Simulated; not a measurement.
# Pt4As12, r2SCAN: a self-consistent calculation at fixed positions

Program: an electronic-structure code (development build), plane waves with its own PAW datasets. The cell is a known structure type with other elements put in, then strained and with its atoms displaced. It was generated, and needn't be a real material.

## Input

Lengths are in Å, energies in eV and positions fractional. Keys for the starting density, mixing and convergence are left out.

```yaml
crystal:
  lattice:
    - [-4.186735, 4.114973, 4.307717]
    - [3.983949, -4.029088, 4.019046]
    - [4.307046, 4.149399, -4.221833]
  atoms:
    - { symbol: Pt, position: [0.501999, 0.487204, 0.507367] }
    - { symbol: Pt, position: [0.985557, 0.981448, 0.484042] }
    - { symbol: Pt, position: [0.494506, 0.99793, 0.000419] }
    - { symbol: Pt, position: [0.977608, 0.497073, 0.995511] }
    - { symbol: As, position: [0.484928, 0.118968, 0.33491] }
    - { symbol: As, position: [0.783125, 0.135703, 0.666836] }
    - { symbol: As, position: [0.519342, 0.861928, 0.668418] }
    - { symbol: As, position: [0.195632, 0.843261, 0.33695] }
    - { symbol: As, position: [0.360361, 0.506202, 0.144117] }
    - { symbol: As, position: [0.6372, 0.80391, 0.147142] }
    - { symbol: As, position: [0.656258, 0.519547, 0.846984] }
    - { symbol: As, position: [0.325633, 0.171683, 0.845174] }
    - { symbol: As, position: [0.159179, 0.349599, 0.492713] }
    - { symbol: As, position: [0.178069, 0.644582, 0.815477] }
    - { symbol: As, position: [0.862639, 0.644708, 0.525214] }
    - { symbol: As, position: [0.866388, 0.340129, 0.186036] }
kpoints:
  mp_grid: { grid: [3, 3, 3], shift: [0.0, 0.0, 0.0] }
magnetization:
  spin_polarized: false
scf:
  occupations: { method: fermi_dirac }
  lower_state_search: "off"
hamiltonian:
  pseudopotentials: { kind: paw }
  xc: r2scan
basis:
  ecutwfc: 500
```

## Result

- Free energy: -108521.6828 eV per cell, -6782.6052 eV per atom (its zero depends on the PAW datasets)
- Energy extrapolated to zero smearing: -108521.5443 eV per cell
- Valence electrons: 252
- k-points at the start of the run: 14
- Spin: not polarised

Electrons near each atom are the smooth valence density's integral over a sphere (radii in Å: Pt 1.40, As 1.40). The spheres may overlap, only waves up to 11 Å⁻¹ are summed, and the values aren't ionic charges.

| Atom | Electrons |
|---|---|
| Pt 1 | 17.66 |
| Pt 2 | 17.49 |
| Pt 3 | 17.87 |
| Pt 4 | 17.74 |
| As 5 | 14.50 |
| As 6 | 14.50 |
| As 7 | 14.52 |
| As 8 | 14.48 |
| As 9 | 14.29 |
| As 10 | 14.66 |
| As 11 | 14.62 |
| As 12 | 14.45 |
| As 13 | 14.46 |
| As 14 | 14.50 |
| As 15 | 14.30 |
| As 16 | 14.49 |

Long-wave Fourier components of the smooth valence density, as its integral over the cell times exp(-iG·r), in electrons:

| h k l | d, Å | Re | Im |
|---|---|---|---|
| 1 0 -1 | 6.019 | -12.8 | 2.30 |
| 0 0 1 | 5.937 | -11.3 | 2.10 |
| 1 0 0 | 5.926 | -19.5 | 0.08 |
| 0 1 -1 | 5.798 | -15.4 | 3.52 |
| 1 -1 0 | 5.763 | -19.5 | 2.39 |
| 0 1 0 | 5.729 | -12.5 | 4.53 |
| 1 1 -1 | 4.159 | -32.6 | -8.65 |
| 1 -1 -1 | 4.140 | -39.7 | 1.29 |
| 1 -1 1 | 4.130 | -38.9 | 4.81 |
| 1 0 -2 | 3.461 | -17.4 | -3.57 |
| 2 0 -1 | 3.454 | -17.6 | 16.0 |
| 1 1 -2 | 3.438 | -18.1 | 2.20 |
| 2 -1 -1 | 3.416 | -19.1 | -4.85 |
| 0 1 -2 | 3.415 | -21.3 | -5.77 |

This state isn't known to be the ground state.
